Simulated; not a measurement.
# Pd5I2Sn, PBE: a self-consistent calculation at fixed positions

Program: an electronic-structure code (development build), plane waves with its own PAW datasets. The cell is a known structure type with other elements put in, then strained and with its atoms displaced. It was generated, and needn't be a real material.

## Input

Lengths are in Å, energies in eV and positions fractional. Keys for the starting density, mixing and convergence are left out.

```yaml
crystal:
  lattice:
    - [-0.002916, 4.165713, 0.014593]
    - [4.142881, -0.002916, -0.020356]
    - [2.11911, 2.046179, -10.003826]
  atoms:
    - { symbol: Pd, position: [0.999275, 0.992164, 0.002748] }
    - { symbol: I, position: [0.167529, 0.199618, 0.637969] }
    - { symbol: I, position: [0.834554, 0.805791, 0.368096] }
    - { symbol: Pd, position: [0.588318, 0.116591, 0.823847] }
    - { symbol: Pd, position: [0.096145, 0.606798, 0.820832] }
    - { symbol: Pd, position: [0.401935, 0.908825, 0.186037] }
    - { symbol: Pd, position: [0.907442, 0.4454, 0.169123] }
    - { symbol: Sn, position: [0.487329, 0.516482, 0.00222] }
kpoints:
  mp_grid: { grid: [5, 5, 2], shift: [0.0, 0.0, 0.0] }
magnetization:
  spin_polarized: false
scf:
  occupations: { method: fermi_dirac }
  lower_state_search: "off"
hamiltonian:
  pseudopotentials: { kind: paw }
  xc: pbe
basis:
  ecutwfc: 420
```

## Result

- Free energy: -55916.6304 eV per cell, -6989.5788 eV per atom (its zero depends on the PAW datasets)
- Energy extrapolated to zero smearing: -55916.5665 eV per cell
- Valence electrons: 138
- k-points at the start of the run: 26
- Spin: not polarised

Electrons near each atom are the smooth valence density's integral over a sphere (radii in Å: Pd 1.40, I 1.40, Sn 1.40). The spheres may overlap, only waves up to 11 Å⁻¹ are summed, and the values aren't ionic charges.

| Atom | Electrons |
|---|---|
| Pd 1 | 17.45 |
| I 2 | 15.09 |
| I 3 | 15.08 |
| Pd 4 | 17.34 |
| Pd 5 | 17.33 |
| Pd 6 | 17.32 |
| Pd 7 | 17.40 |
| Sn 8 | 12.41 |

Long-wave Fourier components of the smooth valence density, as its integral over the cell times exp(-iG·r), in electrons:

| h k l | d, Å | Re | Im |
|---|---|---|---|
| 0 0 1 | 10.000 | 39.4 | -0.03 |
| 0 0 2 | 5.000 | -14.3 | -0.58 |
| 1 0 0 | 4.084 | 16.4 | -1.80 |
| 1 0 1 | 4.072 | 12.6 | -0.55 |
| 0 1 1 | 4.065 | 17.8 | 1.54 |
| 0 1 0 | 4.049 | 10.1 | 3.83 |
| 1 0 -1 | 3.544 | -17.6 | -0.49 |
| 0 1 2 | 3.534 | -16.8 | 2.53 |
| 1 0 2 | 3.522 | -14.6 | -0.05 |
| 0 1 -1 | 3.503 | -22.0 | 1.78 |
| 0 0 3 | 3.333 | -9.43 | -2.18 |
| 1 -1 0 | 2.939 | -6.61 | -4.86 |
| 1 1 1 | 2.935 | -6.25 | 4.40 |
| 1 0 -2 | 2.895 | 19.6 | 3.69 |

This state isn't known to be the ground state.
